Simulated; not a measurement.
# EuCo2Al9, PBE: a self-consistent calculation at fixed positions

Program: an electronic-structure code (development build), plane waves with its own PAW datasets. The cell is strained, with displaced atoms. It was generated, and needn't be a real material.

## Input

Lengths are in Å, energies in eV and positions fractional. Keys for the starting density, mixing and convergence are left out.

```yaml
crystal:
  lattice:
    - [7.481694, -0.183544, -0.068336]
    - [-3.899801, 6.844152, 0.002789]
    - [-0.033868, -0.017958, 3.815298]
  atoms:
    - { symbol: Eu, position: [0.018271, 0.004372, 0.991474] }
    - { symbol: Co, position: [0.332812, 0.665255, 0.062622] }
    - { symbol: Co, position: [0.692826, 0.354139, 0.029256] }
    - { symbol: Al, position: [0.515529, 0.01965, 0.980633] }
    - { symbol: Al, position: [0.502991, 0.502378, 0.038012] }
    - { symbol: Al, position: [0.997668, 0.511866, 0.029748] }
    - { symbol: Al, position: [0.215907, 0.430712, 0.498032] }
    - { symbol: Al, position: [0.759246, 0.207255, 0.527912] }
    - { symbol: Al, position: [0.559708, 0.788941, 0.496095] }
    - { symbol: Al, position: [0.764313, 0.58848, 0.559063] }
    - { symbol: Al, position: [0.209214, 0.782199, 0.499343] }
    - { symbol: Al, position: [0.435624, 0.248364, 0.477538] }
kpoints:
  mp_grid: { grid: [3, 3, 5], shift: [0.0, 0.5, 0.0] }
magnetization:
  spin_polarized: false
scf:
  occupations: { method: fermi_dirac }
  lower_state_search: "off"
hamiltonian:
  pseudopotentials: { kind: paw }
  xc: pbe
basis:
  ecutwfc: 420
```

## Result

- Free energy: -23851.7908 eV per cell, -1987.6492 eV per atom (its zero depends on the PAW datasets)
- Energy extrapolated to zero smearing: -23851.3354 eV per cell
- Valence electrons: 78
- k-points at the start of the run: 23
- Spin: not polarised

Electrons near each atom are the smooth valence density's integral over a sphere (radii in Å: Eu 1.40, Co 1.39, Al 1.40). The spheres may overlap, only waves up to 11 Å⁻¹ are summed, and the values aren't ionic charges.

| Atom | Electrons |
|---|---|
| Eu 1 | 14.71 |
| Co 2 | 17.58 |
| Co 3 | 17.65 |
| Al 4 | 2.51 |
| Al 5 | 2.74 |
| Al 6 | 3.11 |
| Al 7 | 2.39 |
| Al 8 | 2.44 |
| Al 9 | 2.51 |
| Al 10 | 2.42 |
| Al 11 | 2.33 |
| Al 12 | 2.43 |

Long-wave Fourier components of the smooth valence density, as its integral over the cell times exp(-iG·r), in electrons:

| h k l | d, Å | Re | Im |
|---|---|---|---|
| 0 1 0 | 6.746 | -7.61 | 0.81 |
| 1 -1 0 | 6.676 | -5.31 | -1.17 |
| 1 0 0 | 6.409 | -3.77 | -0.24 |
| 1 -2 0 | 3.938 | 38.3 | 0.66 |
| 0 0 1 | 3.815 | 35.0 | -7.34 |
| 1 1 0 | 3.774 | 37.7 | -4.91 |
| 2 -1 0 | 3.737 | 37.6 | -5.33 |
| 0 2 0 | 3.373 | 0.93 | 0.46 |
| 2 -2 0 | 3.338 | -1.35 | -1.70 |
| 0 1 -1 | 3.335 | -6.34 | -5.15 |
| 1 -1 -1 | 3.329 | -5.59 | -5.77 |
| 1 0 -1 | 3.308 | 2.43 | -3.54 |
| 0 1 1 | 3.306 | -1.50 | 4.76 |
| 1 -1 1 | 3.296 | -0.44 | 2.71 |

This state isn't known to be the ground state.
